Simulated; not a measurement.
# Ni4F8, PBE +U: a self-consistent calculation at fixed positions

Program: an electronic-structure code (development build), plane waves with its own PAW datasets. The cell matches entry 9009077 of the Crystallography Open Database, at 1.049 times its volume per atom.

## Input

Lengths are in Å, energies in eV and positions fractional. Keys for the starting density, mixing and convergence are left out.

```yaml
crystal:
  lattice:
    - [4.72551933, 0.0, 0.0]
    - [0.0, 4.72551933, 0.0]
    - [0.0, 0.0, 6.26655115]
  atoms:
    - { symbol: Ni, position: [0.0, 0.0, 0.0] }
    - { symbol: Ni, position: [0.0, 0.0, 0.5] }
    - { symbol: Ni, position: [0.5, 0.5, 0.25] }
    - { symbol: Ni, position: [0.5, 0.5, 0.75] }
    - { symbol: F, position: [0.302, 0.302, 0.0] }
    - { symbol: F, position: [0.302, 0.302, 0.5] }
    - { symbol: F, position: [0.198, 0.802, 0.25] }
    - { symbol: F, position: [0.198, 0.802, 0.75] }
    - { symbol: F, position: [0.698, 0.698, 0.0] }
    - { symbol: F, position: [0.698, 0.698, 0.5] }
    - { symbol: F, position: [0.802, 0.198, 0.25] }
    - { symbol: F, position: [0.802, 0.198, 0.75] }
kpoints:
  mp_grid: { grid: [4, 4, 3], shift: [0.5, 0.5, 0.5] }
magnetization:
  spin_polarized: true
scf:
  occupations: { method: methfessel_paxton, width: 0.101 }
hamiltonian:
  pseudopotentials: { kind: paw }
  xc: pbe
  hubbard:
    projectors: all-electron-ortho-atomic
    sites: [{ species: Ni, l: d, u_eff: 3.11 }]
basis:
  ecutwfc: 420
```

## Result

- Free energy: -29822.4481 eV per cell, -2485.2040 eV per atom (its zero depends on the PAW datasets)
- Energy extrapolated to zero smearing: -29822.4481 eV per cell
- Valence electrons: 128
- k-points at the start of the run: 24 (the crystal's symmetry wasn't imposed)
- Spin: collinear
- Total spin moment of the cell: about 0.0 μB

Electrons near each atom are the smooth valence density's integral over a sphere (radii in Å: Ni 1.38, F 0.96). The spheres may overlap, only waves up to 11 Å⁻¹ are summed, and the values aren't ionic charges. The spin moments are the program's own, from other spheres that don't overlap.

| Atom | Electrons | Spin moment, μB |
|---|---|---|
| Ni 1 | 17.45 | -1.70 |
| Ni 2 | 17.45 | -1.70 |
| Ni 3 | 17.45 | 1.70 |
| Ni 4 | 17.45 | 1.70 |
| F 5 | 6.73 | 0.03 |
| F 6 | 6.73 | 0.03 |
| F 7 | 6.73 | -0.03 |
| F 8 | 6.73 | -0.03 |
| F 9 | 6.73 | 0.03 |
| F 10 | 6.73 | 0.03 |
| F 11 | 6.73 | -0.03 |
| F 12 | 6.73 | -0.03 |

Long-wave Fourier components of the smooth valence density, as its integral over the cell times exp(-iG·r), in electrons:

| h k l | d, Å | Re | Im |
|---|---|---|---|
| 1 1 0 | 3.341 | 60.6 | 0.00 |
| 1 -1 0 | 3.341 | 60.6 | 0.00 |
| 0 1 2 | 2.611 | 37.1 | 0.00 |
| 0 1 -2 | 2.611 | 37.1 | 0.00 |
| 1 0 2 | 2.611 | 37.1 | 0.00 |
| 1 0 -2 | 2.611 | 37.1 | 0.00 |
| 0 2 0 | 2.363 | 17.7 | 0.00 |
| 2 0 0 | 2.363 | 17.7 | 0.00 |
| 1 1 2 | 2.286 | -32.6 | 0.00 |
| 1 1 -2 | 2.286 | -32.6 | 0.00 |
| 1 -1 2 | 2.286 | 32.6 | 0.00 |
| 1 -1 -2 | 2.286 | 32.6 | 0.00 |
| 1 2 0 | 2.113 | 19.4 | 0.00 |
| 1 -2 0 | 2.113 | -19.4 | 0.00 |

This state isn't known to be the ground state.
